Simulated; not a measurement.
# Na2I2, PBE: a self-consistent calculation at fixed positions

Program: an electronic-structure code (development build), plane waves with its own PAW datasets. The cell is strained, with displaced atoms. It was generated, and needn't be a real material.

## Input

Lengths are in Å, energies in eV and positions fractional. Keys for the starting density, mixing and convergence are left out.

```yaml
crystal:
  lattice:
    - [-6.475161, 3.300036, 3.196605]
    - [3.202272, 0.102288, 3.023699]
    - [3.318544, 3.475946, -0.013984]
  atoms:
    - { symbol: Na, position: [0.991856, 0.0282, 0.953671] }
    - { symbol: Na, position: [0.493769, 0.494512, 0.483536] }
    - { symbol: I, position: [0.246193, 0.747886, 0.765355] }
    - { symbol: I, position: [0.734392, 0.256399, 0.233627] }
kpoints:
  mp_grid: { grid: [3, 5, 5], shift: [0.5, 0.5, 0.0] }
magnetization:
  spin_polarized: false
scf:
  occupations: { method: fermi_dirac, width: 0.1036 }
  lower_state_search: "off"
hamiltonian:
  pseudopotentials: { kind: paw }
  xc: pbe
basis:
  ecutwfc: 420
```

## Result

- Free energy: -18003.6794 eV per cell, -4500.9199 eV per atom (its zero depends on the PAW datasets)
- Energy extrapolated to zero smearing: -18003.6794 eV per cell
- Valence electrons: 52
- k-points at the start of the run: 38
- Spin: not polarised

Electrons near each atom are the smooth valence density's integral over a sphere (radii in Å: Na 1.40, I 1.40). The spheres may overlap, only waves up to 11 Å⁻¹ are summed, and the values aren't ionic charges.

| Atom | Electrons |
|---|---|
| Na 1 | 8.19 |
| Na 2 | 8.21 |
| I 3 | 15.16 |
| I 4 | 15.15 |

Long-wave Fourier components of the smooth valence density, as its integral over the cell times exp(-iG·r), in electrons:

| h k l | d, Å | Re | Im |
|---|---|---|---|
| 1 0 0 | 7.493 | -1.16 | 0.02 |
| 0 0 1 | 4.080 | 2.24 | 1.36 |
| 1 -1 -1 | 3.926 | -0.87 | 0.20 |
| 1 0 -1 | 3.795 | -9.96 | -3.59 |
| 0 1 1 | 3.768 | -9.80 | 2.07 |
| 2 0 0 | 3.747 | -9.50 | -1.63 |
| 0 1 0 | 3.690 | -0.75 | -1.50 |
| 1 -1 0 | 3.620 | -9.34 | -0.10 |
| 1 0 1 | 3.404 | 35.6 | 4.75 |
| 2 -1 -1 | 3.246 | 35.1 | 2.36 |
| 1 1 0 | 3.069 | 33.9 | 0.63 |
| 1 1 1 | 2.993 | 2.22 | 0.03 |
| 2 0 -1 | 2.956 | -0.63 | -1.14 |
| 2 -1 0 | 2.951 | 1.73 | 1.81 |

This state isn't known to be the ground state.
